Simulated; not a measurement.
# F4P4H2Li2, r2SCAN: a self-consistent calculation at fixed positions

Program: an electronic-structure code (development build), plane waves with its own PAW datasets. The cell is a known structure type with other elements put in, at an estimated volume. It was generated, and needn't be a real material.

## Input

Lengths are in Å, energies in eV and positions fractional. Keys for the starting density, mixing and convergence are left out.

```yaml
crystal:
  lattice:
    - [3.837763, 0.0, 0.0]
    - [1.112115, 5.555516, 0.0]
    - [0.506568, 1.902343, 8.360811]
  atoms:
    - { symbol: F, position: [0.89721, 0.81525, 0.71909] }
    - { symbol: F, position: [0.10279, 0.18475, 0.28091] }
    - { symbol: F, position: [0.59625, 0.27147, 0.64509] }
    - { symbol: F, position: [0.40375, 0.72853, 0.35491] }
    - { symbol: P, position: [0.7996, 0.06094, 0.75257] }
    - { symbol: P, position: [0.2004, 0.93906, 0.24743] }
    - { symbol: P, position: [0.9194, 0.10644, 0.93227] }
    - { symbol: P, position: [0.0806, 0.89356, 0.06773] }
    - { symbol: H, position: [0.860289, 0.321404, 0.94742] }
    - { symbol: H, position: [0.139711, 0.678596, 0.05258] }
    - { symbol: Li, position: [0.4499, 0.6788, 0.6228] }
    - { symbol: Li, position: [0.5501, 0.3212, 0.3772] }
kpoints:
  mp_grid: { grid: [5, 4, 2], shift: [0.5, 0.5, 0.5] }
magnetization:
  spin_polarized: false
scf:
  occupations: { method: fermi_dirac }
  lower_state_search: "off"
hamiltonian:
  pseudopotentials: { kind: paw }
  xc: r2scan
basis:
  ecutwfc: 500
```

## Result

- Free energy: -6694.8406 eV per cell, -557.9034 eV per atom (its zero depends on the PAW datasets)
- Energy extrapolated to zero smearing: -6694.7611 eV per cell
- Valence electrons: 56
- k-points at the start of the run: 20
- Spin: not polarised

Electrons near each atom are the smooth valence density's integral over a sphere (radii in Å: F 0.96, P 1.39, H 0.66, Li 1.40). The spheres may overlap, only waves up to 11 Å⁻¹ are summed, and the values aren't ionic charges.

| Atom | Electrons |
|---|---|
| F 1 | 6.95 |
| F 2 | 6.95 |
| F 3 | 6.98 |
| F 4 | 6.98 |
| P 5 | 9.45 |
| P 6 | 9.45 |
| P 7 | 6.98 |
| P 8 | 6.98 |
| H 9 | 0.91 |
| H 10 | 0.91 |
| Li 11 | 2.43 |
| Li 12 | 2.43 |

Long-wave Fourier components of the smooth valence density, as its integral over the cell times exp(-iG·r), in electrons:

| h k l | d, Å | Re | Im |
|---|---|---|---|
| 0 0 1 | 8.361 | -4.65 | 0.00 |
| 0 1 0 | 5.417 | 13.4 | 0.00 |
| 0 1 1 | 5.091 | 6.67 | 0.00 |
| 0 0 2 | 4.180 | -14.7 | 0.00 |
| 0 1 -1 | 4.146 | 4.98 | 0.00 |
| 1 0 0 | 3.763 | 3.25 | 0.00 |
| 0 1 2 | 3.734 | -6.86 | 0.00 |
| 1 0 1 | 3.450 | -5.12 | 0.00 |
| 1 0 -1 | 3.413 | 27.4 | 0.00 |
| 1 1 0 | 3.405 | 15.4 | 0.00 |
| 1 1 1 | 3.337 | -18.9 | 0.00 |
| 0 1 -2 | 3.003 | -4.52 | 0.00 |
| 1 1 -1 | 2.998 | 14.6 | 0.00 |
| 1 1 2 | 2.863 | 11.0 | 0.00 |

This state isn't known to be the ground state.
